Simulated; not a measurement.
# FeMnSiTi, PBE: a self-consistent calculation at fixed positions

Program: an electronic-structure code (development build), plane waves with its own PAW datasets. The cell is a known structure type with other elements put in, at an estimated volume. It was generated, and needn't be a real material.

## Input

Lengths are in Å, energies in eV and positions fractional. Keys for the starting density, mixing and convergence are left out.

```yaml
crystal:
  lattice:
    - [3.9025666, 0.0, 0.0]
    - [0.0, 3.9025666, 0.0]
    - [0.0, 0.0, 3.9025666]
  atoms:
    - { symbol: Fe, position: [0.0, 0.0, 0.0], spin: 3.7, spin_axis: [0.0, 0.0, 1.0] }
    - { symbol: Mn, position: [0.0, 0.5, 0.5], spin: 4.16, spin_axis: [0.86603, 0.0, -0.5] }
    - { symbol: Si, position: [0.5, 0.0, 0.5] }
    - { symbol: Ti, position: [0.5, 0.5, 0.0] }
kpoints:
  mp_grid: { grid: [5, 5, 5], shift: [0.0, 0.0, 0.0] }
magnetization:
  noncollinear: true
  spin_orbit: false
scf:
  occupations: { method: fermi_dirac, width: 0.0586 }
hamiltonian:
  pseudopotentials: { kind: paw }
  xc: pbe
basis:
  ecutwfc: 420
```

## Result

The moments were held by a constraint that the input above leaves out: spin_locking {"lock_directions": true}.

- Free energy: -11515.7114 eV per cell, -2878.9279 eV per atom (its zero depends on the PAW datasets)
- Energy extrapolated to zero smearing: -11515.6897 eV per cell
- Valence electrons: 47
- k-points at the start of the run: 27
- Spin: spinor wavefunctions
- Total spin moment of the cell: about (2.0, 0.0, 0.7) μB

Electrons near each atom are the smooth valence density's integral over a sphere (radii in Å: Fe 1.40, Mn 1.40, Si 1.40, Ti 1.40). The spheres may overlap, only waves up to 11 Å⁻¹ are summed, and the values aren't ionic charges. The spin moments are the program's own, under a smooth weight round each atom that overlaps its neighbours', so an atom can show some of a neighbour's spin and they needn't add up to the total.

| Atom | Electrons | Spin moment (x, y, z), μB |
|---|---|---|
| Fe 1 | 15.55 | 0.01, 0.00, 2.07 |
| Mn 2 | 14.41 | 2.24, 0.00, -1.29 |
| Si 3 | 3.37 | -0.02, 0.00, 0.00 |
| Ti 4 | 10.94 | -0.31, 0.00, -0.06 |

Long-wave Fourier components of the smooth valence density, as its integral over the cell times exp(-iG·r), in electrons:

| h k l | d, Å | Re | Im |
|---|---|---|---|
| 0 0 1 | 3.903 | 7.93 | 0.00 |
| 0 1 0 | 3.903 | -5.83 | 0.00 |
| 1 0 0 | 3.903 | 14.3 | 0.00 |
| 0 1 1 | 2.760 | 13.1 | 0.00 |
| 0 1 -1 | 2.760 | 13.1 | 0.00 |
| 1 0 1 | 2.760 | -4.90 | 0.00 |
| 1 0 -1 | 2.760 | -4.90 | 0.00 |
| 1 1 0 | 2.760 | 6.94 | 0.00 |
| 1 -1 0 | 2.760 | 6.94 | 0.00 |
| 1 1 1 | 2.253 | 23.4 | 0.00 |
| 1 1 -1 | 2.253 | 23.4 | 0.00 |
| 1 -1 1 | 2.253 | 23.4 | 0.00 |
| 1 -1 -1 | 2.253 | 23.4 | 0.00 |
| 0 0 2 | 1.951 | 20.0 | 0.00 |
